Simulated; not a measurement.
# Si2Nd2Cu2, PBE: a self-consistent calculation at fixed positions

Program: an electronic-structure code (development build), plane waves with its own PAW datasets. The cell is a known structure type with other elements put in, at an estimated volume. It was generated, and needn't be a real material.

## Input

Lengths are in Å, energies in eV and positions fractional. Keys for the starting density, mixing and convergence are left out.

```yaml
crystal:
  lattice:
    - [4.21372552, 0.0, 0.0]
    - [-2.10686276, 3.64919364, 0.0]
    - [0.0, 0.0, 7.31031377]
  atoms:
    - { symbol: Si, position: [0.3333, 0.6667, 0.75] }
    - { symbol: Si, position: [0.6666, 0.3333, 0.25] }
    - { symbol: Nd, position: [0.0, 0.0, 0.0], spin: 3.0 }
    - { symbol: Nd, position: [0.0, 0.0, 0.5], spin: -3.0 }
    - { symbol: Cu, position: [0.3333, 0.6667, 0.25], spin: 1.0 }
    - { symbol: Cu, position: [0.6666, 0.3333, 0.75], spin: -1.0 }
kpoints:
  mp_grid: { grid: [5, 5, 3], shift: [0.0, 0.0, 0.5] }
magnetization:
  spin_polarized: true
scf:
  occupations: { method: gaussian, width: 0.0475 }
hamiltonian:
  pseudopotentials: { kind: paw }
  xc: pbe
basis:
  ecutwfc: 420
```

## Result

- Free energy: -29187.0758 eV per cell, -4864.5126 eV per atom (its zero depends on the PAW datasets)
- Energy extrapolated to zero smearing: -29187.0739 eV per cell
- Valence electrons: 74
- k-points at the start of the run: 38
- Spin: collinear
- Total spin moment of the cell: about 0.0 μB

Electrons near each atom are the smooth valence density's integral over a sphere (radii in Å: Si 1.40, Nd 1.40, Cu 1.40). The spheres may overlap, only waves up to 11 Å⁻¹ are summed, and the values aren't ionic charges. The spin moments are the program's own, from other spheres that don't overlap.

| Atom | Electrons | Spin moment, μB |
|---|---|---|
| Si 1 | 3.51 | 0.00 |
| Si 2 | 3.51 | 0.00 |
| Nd 3 | 11.62 | 3.12 |
| Nd 4 | 11.62 | -3.12 |
| Cu 5 | 18.78 | 0.00 |
| Cu 6 | 18.78 | 0.00 |

Long-wave Fourier components of the smooth valence density, as its integral over the cell times exp(-iG·r), in electrons:

| h k l | d, Å | Re | Im |
|---|---|---|---|
| 0 0 2 | 3.655 | -18.6 | 0.00 |
| 0 1 0 | 3.649 | -1.27 | 0.00 |
| 1 0 0 | 3.649 | -1.28 | -0.01 |
| 1 -1 0 | 3.649 | -1.28 | -0.01 |
| 0 1 1 | 3.265 | 23.7 | 0.00 |
| 0 1 -1 | 3.265 | -23.7 | 0.00 |
| 1 0 1 | 3.265 | -23.7 | -0.01 |
| 1 0 -1 | 3.265 | 23.7 | 0.01 |
| 1 -1 1 | 3.265 | 23.7 | 0.01 |
| 1 -1 -1 | 3.265 | -23.7 | -0.01 |
| 0 1 2 | 2.583 | 24.7 | 0.00 |
| 0 1 -2 | 2.583 | 24.7 | 0.00 |
| 1 0 2 | 2.583 | 24.7 | 0.00 |
| 1 0 -2 | 2.583 | 24.7 | 0.00 |

This state isn't known to be the ground state. An open f shell has many self-consistent states, and a run often ends in a higher one.
